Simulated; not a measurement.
# NbCl6K2, PBE: a self-consistent calculation at fixed positions

Program: an electronic-structure code (development build), plane waves with its own PAW datasets. The cell is a known structure type with other elements put in, then strained and with its atoms displaced. It was generated, and needn't be a real material.

## Input

Lengths are in Å, energies in eV and positions fractional. Keys for the starting density, mixing and convergence are left out.

```yaml
crystal:
  lattice:
    - [-0.12357, 4.823743, 4.85278]
    - [5.193493, -0.050334, 4.779543]
    - [5.216499, 4.773512, -0.073339]
  atoms:
    - { symbol: Nb, position: [0.000254, 0.036013, 0.981205] }
    - { symbol: Cl, position: [0.757152, 0.243069, 0.753298] }
    - { symbol: Cl, position: [0.764294, 0.25094, 0.232353] }
    - { symbol: Cl, position: [0.2251, 0.758286, 0.247429] }
    - { symbol: Cl, position: [0.241492, 0.752882, 0.763428] }
    - { symbol: Cl, position: [0.775083, 0.768212, 0.212254] }
    - { symbol: Cl, position: [0.249174, 0.259696, 0.758539] }
    - { symbol: K, position: [0.752386, 0.747839, 0.737762] }
    - { symbol: K, position: [0.250037, 0.2551, 0.249268] }
kpoints:
  mp_grid: { grid: [3, 3, 3], shift: [0.5, 0.0, 0.5] }
magnetization:
  spin_polarized: false
scf:
  occupations: { method: fermi_dirac }
hamiltonian:
  pseudopotentials: { kind: paw }
  xc: pbe
total_charge: 1
basis:
  ecutwfc: 420
```

## Result

- Free energy: -14123.5091 eV per cell, -1569.2788 eV per atom (its zero depends on the PAW datasets)
- Energy extrapolated to zero smearing: -14123.5090 eV per cell
- Valence electrons: 72
- k-points at the start of the run: 14
- Spin: not polarised

Electrons near each atom are the smooth valence density's integral over a sphere (radii in Å: Nb 1.40, Cl 1.28, K 1.40). The spheres may overlap, only waves up to 11 Å⁻¹ are summed, and the values aren't ionic charges.

| Atom | Electrons |
|---|---|
| Nb 1 | 11.22 |
| Cl 2 | 6.23 |
| Cl 3 | 6.18 |
| Cl 4 | 6.20 |
| Cl 5 | 6.15 |
| Cl 6 | 6.20 |
| Cl 7 | 6.22 |
| K 8 | 7.77 |
| K 9 | 7.77 |

Long-wave Fourier components of the smooth valence density, as its integral over the cell times exp(-iG·r), in electrons:

| h k l | d, Å | Re | Im |
|---|---|---|---|
| 1 0 0 | 5.828 | 13.5 | -0.08 |
| 0 0 1 | 5.754 | 12.8 | 1.29 |
| 0 1 0 | 5.721 | 10.7 | -2.12 |
| 1 1 1 | 5.647 | 11.7 | -0.94 |
| 0 1 1 | 5.264 | 6.86 | -1.57 |
| 1 1 0 | 4.851 | 6.60 | 0.03 |
| 1 0 1 | 4.823 | 6.70 | 0.21 |
| 1 0 -1 | 3.620 | 11.1 | 0.70 |
| 1 -1 0 | 3.592 | 10.6 | 1.42 |
| 1 1 2 | 3.521 | 10.5 | 0.61 |
| 1 2 1 | 3.517 | 10.1 | -0.42 |
| 0 1 -1 | 3.421 | 10.3 | -1.84 |
| 2 1 1 | 3.420 | 10.7 | -0.57 |
| 1 -1 -1 | 3.167 | 7.36 | 0.80 |

This state isn't known to be the ground state.
